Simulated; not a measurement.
# Pb4Cs4I8Br4, r2SCAN: a self-consistent calculation at fixed positions

Program: an electronic-structure code (development build), plane waves with its own PAW datasets. The cell is a slab in vacuum. It was generated, and needn't be a real material.

## Input

Lengths are in Å, energies in eV and positions fractional. Keys for the starting density, mixing and convergence are left out.

```yaml
crystal:
  lattice:
    - [5.186495, 0.0, 0.0]
    - [-0.141368, 5.681832, 0.0]
    - [0.0, 0.0, 45.43357851]
  atoms:
    - { symbol: Pb, position: [0.498771, 0.012423, 0.2932126] }
    - { symbol: Pb, position: [0.537323, 0.153761, 0.63541105] }
    - { symbol: Pb, position: [0.565214, 0.061123, 0.46532849] }
    - { symbol: Pb, position: [0.558428, 0.217933, 0.81244823] }
    - { symbol: Cs, position: [0.553733, 0.429707, 0.38453301] }
    - { symbol: Cs, position: [0.588735, 0.486185, 0.72256452] }
    - { symbol: Cs, position: [0.53144, 0.682346, 0.21180164] }
    - { symbol: Cs, position: [0.522397, 0.743881, 0.56501107] }
    - { symbol: I, position: [0.064203, 0.030567, 0.35279533] }
    - { symbol: I, position: [0.04207, 0.169998, 0.68705507] }
    - { symbol: I, position: [0.981945, 0.019556, 0.1870863] }
    - { symbol: I, position: [0.009093, 0.082611, 0.52347538] }
    - { symbol: I, position: [0.027799, 0.00316, 0.25318818] }
    - { symbol: I, position: [0.043526, 0.120855, 0.59139542] }
    - { symbol: I, position: [0.065852, 0.103243, 0.42544894] }
    - { symbol: I, position: [0.07177, 0.188493, 0.76227177] }
    - { symbol: Br, position: [0.463708, 0.564072, 0.29469645] }
    - { symbol: Br, position: [0.530599, 0.697539, 0.63829302] }
    - { symbol: Br, position: [0.47889, 0.623073, 0.47903885] }
    - { symbol: Br, position: [0.59042, 0.71697, 0.8129137] }
kpoints:
  mp_grid: { grid: [4, 3, 1], shift: [0.5, 0.0, 0.0] }
magnetization:
  spin_polarized: false
scf:
  occupations: { method: fermi_dirac }
  lower_state_search: "off"
hamiltonian:
  pseudopotentials: { kind: paw }
  xc: r2scan
efield:
  axis: 3
  dipole_correction: true
basis:
  ecutwfc: 500
```

## Result

- Free energy: -141841.0703 eV per cell, -7092.0535 eV per atom (its zero depends on the PAW datasets)
- Energy extrapolated to zero smearing: -141840.9956 eV per cell
- Valence electrons: 256
- k-points at the start of the run: 6
- Spin: not polarised

Electrons near each atom are the smooth valence density's integral over a sphere (radii in Å: Pb 1.40, Cs 1.40, I 1.40, Br 1.40). The spheres may overlap, only waves up to 11 Å⁻¹ are summed, and the values aren't ionic charges.

| Atom | Electrons |
|---|---|
| Pb 1 | 11.90 |
| Pb 2 | 11.88 |
| Pb 3 | 11.86 |
| Pb 4 | 11.81 |
| Cs 5 | 6.68 |
| Cs 6 | 6.70 |
| Cs 7 | 6.71 |
| Cs 8 | 6.70 |
| I 9 | 15.11 |
| I 10 | 15.13 |
| I 11 | 15.16 |
| I 12 | 15.12 |
| I 13 | 15.13 |
| I 14 | 15.13 |
| I 15 | 15.14 |
| I 16 | 15.08 |
| Br 17 | 6.16 |
| Br 18 | 6.17 |
| Br 19 | 6.12 |
| Br 20 | 6.09 |

Long-wave Fourier components of the smooth valence density, as its integral over the cell times exp(-iG·r), in electrons:

| h k l | d, Å | Re | Im |
|---|---|---|---|
| 0 0 1 | 45.434 | -102 | -0.73 |
| 0 0 2 | 22.717 | -53.8 | -3.32 |
| 0 0 3 | 15.145 | -5.81 | 7.77 |
| 0 0 4 | 11.358 | 22.2 | -0.79 |
| 0 0 5 | 9.087 | 27.8 | -12.7 |
| 0 0 6 | 7.572 | 2.19 | 14.1 |
| 0 0 7 | 6.490 | -11.4 | -3.66 |
| 0 1 0 | 5.682 | 93.7 | -56.6 |
| 0 0 8 | 5.679 | -18.0 | -2.40 |
| 0 1 1 | 5.638 | -8.51 | -1.73 |
| 0 1 -1 | 5.638 | -76.6 | 54.4 |
| 0 1 2 | 5.512 | -9.36 | 7.21 |
| 0 1 -2 | 5.512 | -9.06 | 14.3 |
| 0 1 3 | 5.320 | -34.9 | 12.2 |

This state isn't known to be the ground state.
